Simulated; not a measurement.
# K, PBE: a self-consistent calculation at fixed positions

Program: an electronic-structure code (development build), plane waves with its own PAW datasets. The system is an isolated atom, molecule or cluster in a periodic box.

## Input

Lengths are in Å, energies in eV and positions fractional. Keys for the starting density, mixing and convergence are left out.

```yaml
crystal:
  lattice:
    - [7.013355, 0.0, 0.0]
    - [0.0, 8.062515, 0.0]
    - [0.0, 0.0, 7.707313]
  atoms:
    - { symbol: K, position: [0.646757, 0.331371, 0.169363] }
kpoints:
  mp_grid: { grid: [1, 1, 1], shift: [0.0, 0.0, 0.0] }
magnetization:
  spin_polarized: false
scf:
  occupations: { method: fermi_dirac }
  lower_state_search: "off"
hamiltonian:
  pseudopotentials: { kind: paw }
  xc: pbe
basis:
  ecutwfc: 420
```

## Result

- Free energy: -1537.3919 eV per cell, -1537.3919 eV per atom (its zero depends on the PAW datasets)
- Energy extrapolated to zero smearing: -1537.3226 eV per cell
- Valence electrons: 9
- k-points at the start of the run: 1
- Spin: not polarised

Electrons near each atom are the smooth valence density's integral over a sphere (radii in Å: K 1.40). The spheres may overlap, only waves up to 11 Å⁻¹ are summed, and the values aren't ionic charges.

| Atom | Electrons |
|---|---|
| K 1 | 7.77 |

Long-wave Fourier components of the smooth valence density, as its integral over the cell times exp(-iG·r), in electrons:

| h k l | d, Å | Re | Im |
|---|---|---|---|
| 0 1 0 | 8.062 | -3.84 | -6.85 |
| 0 0 1 | 7.707 | 3.76 | -6.78 |
| 1 0 0 | 7.013 | -4.55 | 6.01 |
| 0 1 1 | 5.571 | -7.10 | 0.03 |
| 0 1 -1 | 5.571 | 3.73 | -6.04 |
| 1 1 0 | 5.292 | 6.89 | 0.95 |
| 1 -1 0 | 5.292 | -2.78 | -6.38 |
| 1 0 1 | 5.187 | 2.79 | 6.32 |
| 1 0 -1 | 5.187 | -6.83 | -0.98 |
| 1 1 1 | 4.362 | 3.87 | -5.15 |
| 1 1 -1 | 4.362 | 2.32 | 6.01 |
| 1 -1 1 | 4.362 | -6.41 | -0.62 |
| 1 -1 -1 | 4.362 | 3.92 | -5.12 |
| 0 2 0 | 4.031 | -3.25 | 5.32 |

This state isn't known to be the ground state.
